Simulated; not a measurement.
# Fe2B2Al, PBE: a self-consistent calculation at fixed positions

Program: an electronic-structure code (development build), plane waves with its own PAW datasets. The cell is a known structure type with other elements put in, then strained and with its atoms displaced. It was generated, and needn't be a real material.

## Input

Lengths are in Å, energies in eV and positions fractional. Keys for the starting density, mixing and convergence are left out.

```yaml
crystal:
  lattice:
    - [-0.005996, 3.331761, 0.002089]
    - [3.348782, -0.005996, -0.003853]
    - [1.676525, 1.6601, -4.42787]
  atoms:
    - { symbol: Fe, position: [0.710857, 0.260609, 0.468137] }
    - { symbol: Fe, position: [0.277323, 0.671341, 0.525351] }
    - { symbol: B, position: [0.341925, 0.394021, 0.226432] }
    - { symbol: B, position: [0.622399, 0.677634, 0.741051] }
    - { symbol: Al, position: [0.976857, 0.97913, 0.015358] }
kpoints:
  mp_grid: { grid: [6, 6, 4], shift: [0.0, 0.0, 0.0] }
magnetization:
  spin_polarized: false
scf:
  occupations: { method: fermi_dirac }
  lower_state_search: "off"
hamiltonian:
  pseudopotentials: { kind: paw }
  xc: pbe
basis:
  ecutwfc: 420
```

## Result

- Free energy: -9809.3958 eV per cell, -1961.8792 eV per atom (its zero depends on the PAW datasets)
- Energy extrapolated to zero smearing: -9809.3258 eV per cell
- Valence electrons: 41
- k-points at the start of the run: 76
- Spin: not polarised

Electrons near each atom are the smooth valence density's integral over a sphere (radii in Å: Fe 1.40, B 1.15, Al 1.40). The spheres may overlap, only waves up to 11 Å⁻¹ are summed, and the values aren't ionic charges.

| Atom | Electrons |
|---|---|
| Fe 1 | 17.11 |
| Fe 2 | 17.08 |
| B 3 | 3.12 |
| B 4 | 3.25 |
| Al 5 | 2.14 |

Long-wave Fourier components of the smooth valence density, as its integral over the cell times exp(-iG·r), in electrons:

| h k l | d, Å | Re | Im |
|---|---|---|---|
| 0 0 1 | 4.427 | -25.2 | -0.67 |
| 0 1 1 | 3.135 | 0.46 | 0.86 |
| 0 1 0 | 3.130 | -7.67 | -0.89 |
| 1 0 0 | 3.120 | -6.18 | -0.30 |
| 1 0 1 | 3.117 | 7.20 | 0.02 |
| 1 -1 0 | 2.366 | -15.3 | 3.69 |
| 1 1 1 | 2.358 | -17.0 | -5.24 |
| 0 1 2 | 2.217 | 2.21 | 0.33 |
| 0 0 2 | 2.213 | 15.6 | 0.39 |
| 0 1 -1 | 2.212 | 9.01 | 1.18 |
| 1 0 -1 | 2.211 | 1.60 | 0.02 |
| 1 0 2 | 2.208 | -9.14 | -0.51 |
| 1 -1 -1 | 2.089 | 16.2 | -3.32 |
| 1 -1 1 | 2.085 | 13.3 | -2.14 |

This state isn't known to be the ground state.
